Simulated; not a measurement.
# Fe4Ir2O8, a composed functional: a self-consistent calculation at fixed positions

Program: an electronic-structure code (development build), plane waves with its own PAW datasets. The cell is a known structure type with other elements put in, at an estimated volume. It was generated, and needn't be a real material.

## Input

Lengths are in Å, energies in eV and positions fractional. Keys for the starting density, mixing and convergence are left out.

```yaml
crystal:
  lattice:
    - [0.0, 4.08558846, 4.08558846]
    - [4.08558846, 0.0, 4.08558846]
    - [4.08558846, 4.08558846, 0.0]
  atoms:
    - { symbol: Fe, position: [0.625, 0.625, 0.625] }
    - { symbol: Fe, position: [0.125, 0.625, 0.625] }
    - { symbol: Fe, position: [0.625, 0.625, 0.125] }
    - { symbol: Fe, position: [0.625, 0.125, 0.625] }
    - { symbol: Ir, position: [0.0, 0.0, 0.0] }
    - { symbol: Ir, position: [0.25, 0.25, 0.25] }
    - { symbol: O, position: [0.3658, 0.3658, 0.3658] }
    - { symbol: O, position: [0.3474, 0.8842, 0.8842] }
    - { symbol: O, position: [0.3658, 0.3658, 0.9026] }
    - { symbol: O, position: [0.8842, 0.3474, 0.8842] }
    - { symbol: O, position: [0.9026, 0.3658, 0.3658] }
    - { symbol: O, position: [0.8842, 0.8842, 0.8842] }
    - { symbol: O, position: [0.3658, 0.9026, 0.3658] }
    - { symbol: O, position: [0.8842, 0.8842, 0.3474] }
kpoints:
  mp_grid: { grid: [4, 4, 4], shift: [0.0, 0.0, 0.0] }
magnetization:
  spin_polarized: false
scf:
  occupations: { method: fermi_dirac, width: 0.0436 }
  lower_state_search: "off"
hamiltonian:
  pseudopotentials: { kind: paw }
  xc: { exchange: r2scan, correlation: pbe }
basis:
  ecutwfc: 500
```

## Result

- Free energy: -46355.8870 eV per cell, -3311.1348 eV per atom (its zero depends on the PAW datasets)
- Energy extrapolated to zero smearing: -46355.8545 eV per cell
- Valence electrons: 146
- k-points at the start of the run: 8
- Spin: not polarised

Electrons near each atom are the smooth valence density's integral over a sphere (radii in Å: Fe 1.40, Ir 1.40, O 0.95). The spheres may overlap, only waves up to 11 Å⁻¹ are summed, and the values aren't ionic charges.

| Atom | Electrons |
|---|---|
| Fe 1 | 15.76 |
| Fe 2 | 15.76 |
| Fe 3 | 15.76 |
| Fe 4 | 15.76 |
| Ir 5 | 19.47 |
| Ir 6 | 19.47 |
| O 7 | 6.07 |
| O 8 | 6.07 |
| O 9 | 6.07 |
| O 10 | 6.07 |
| O 11 | 6.07 |
| O 12 | 6.07 |
| O 13 | 6.07 |
| O 14 | 6.07 |

Long-wave Fourier components of the smooth valence density, as its integral over the cell times exp(-iG·r), in electrons:

| h k l | d, Å | Re | Im |
|---|---|---|---|
| 0 0 1 | 4.718 | -3.66 | 3.66 |
| 0 1 0 | 4.718 | -3.66 | 3.66 |
| 1 0 0 | 4.718 | -3.66 | 3.66 |
| 1 1 1 | 4.718 | -3.66 | -3.66 |
| 0 1 -1 | 2.889 | 19.3 | 0.00 |
| 1 0 -1 | 2.889 | 19.3 | 0.00 |
| 1 1 2 | 2.889 | 19.3 | 0.00 |
| 1 2 1 | 2.889 | 19.3 | 0.00 |
| 1 -1 0 | 2.889 | 19.3 | 0.00 |
| 2 1 1 | 2.889 | 19.3 | 0.00 |
| 0 1 2 | 2.464 | 22.9 | 22.9 |
| 0 2 1 | 2.464 | 22.9 | 22.9 |
| 1 0 2 | 2.464 | 22.9 | 22.9 |
| 1 1 -1 | 2.464 | 22.9 | -22.9 |

This state isn't known to be the ground state.
